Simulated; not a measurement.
# Zn2Ti, r2SCAN +U: a self-consistent calculation at fixed positions

Program: an electronic-structure code (development build), plane waves with its own PAW datasets. The cell is a crystal's, with a point defect. It was generated, and needn't be a real material.

## Input

Lengths are in Å, energies in eV and positions fractional. Keys for the starting density, mixing and convergence are left out.

```yaml
crystal:
  lattice:
    - [3.942678, -0.001372, 0.002108]
    - [-0.001372, 3.922803, 0.009428]
    - [0.002108, 0.009428, 3.930396]
  atoms:
    - { symbol: Zn, position: [0.002233, 0.476351, 0.470815] }
    - { symbol: Zn, position: [0.514108, 0.462123, 0.017022] }
    - { symbol: Ti, position: [0.990139, 0.967908, 0.998293] }
kpoints:
  mp_grid: { grid: [5, 5, 5], shift: [0.5, 0.5, 0.0] }
magnetization:
  spin_polarized: false
scf:
  occupations: { method: fermi_dirac }
  lower_state_search: "off"
hamiltonian:
  pseudopotentials: { kind: paw }
  xc: r2scan
  hubbard:
    projectors: all-electron-ortho-atomic
    sites: [{ species: Ti, l: d, u_eff: 1.66 }]
basis:
  ecutwfc: 500
```

## Result

- Free energy: -9152.9300 eV per cell, -3050.9767 eV per atom (its zero depends on the PAW datasets)
- Energy extrapolated to zero smearing: -9152.8706 eV per cell
- Valence electrons: 36
- k-points at the start of the run: 63
- Spin: not polarised

Electrons near each atom are the smooth valence density's integral over a sphere (radii in Å: Zn 1.40, Ti 1.40). The spheres may overlap, only waves up to 11 Å⁻¹ are summed, and the values aren't ionic charges.

| Atom | Electrons |
|---|---|
| Zn 1 | 11.31 |
| Zn 2 | 11.27 |
| Ti 3 | 10.57 |

Eigenvalues of the Hubbard occupation matrices (for one spin):

- Ti 3 3d: 0.07 0.21 0.27 0.48 0.50

Long-wave Fourier components of the smooth valence density, as its integral over the cell times exp(-iG·r), in electrons:

| h k l | d, Å | Re | Im |
|---|---|---|---|
| 1 0 0 | 3.943 | 8.71 | 1.26 |
| 0 0 1 | 3.930 | 8.74 | -2.70 |
| 0 1 0 | 3.923 | -10.3 | -1.94 |
| 1 0 1 | 2.785 | -9.12 | 0.70 |
| 0 1 1 | 2.783 | 6.15 | 2.97 |
| 1 0 -1 | 2.782 | -9.22 | 1.80 |
| 1 -1 0 | 2.782 | 6.26 | -2.22 |
| 1 1 0 | 2.780 | 6.40 | 1.85 |
| 0 1 -1 | 2.770 | 6.98 | -1.74 |
| 1 1 1 | 2.274 | 19.1 | 4.01 |
| 1 -1 -1 | 2.273 | 19.0 | -4.76 |
| 1 -1 1 | 2.268 | 18.9 | -3.51 |
| 1 1 -1 | 2.265 | 19.2 | 2.82 |
| 2 0 0 | 1.971 | 17.4 | -0.67 |

This state isn't known to be the ground state.
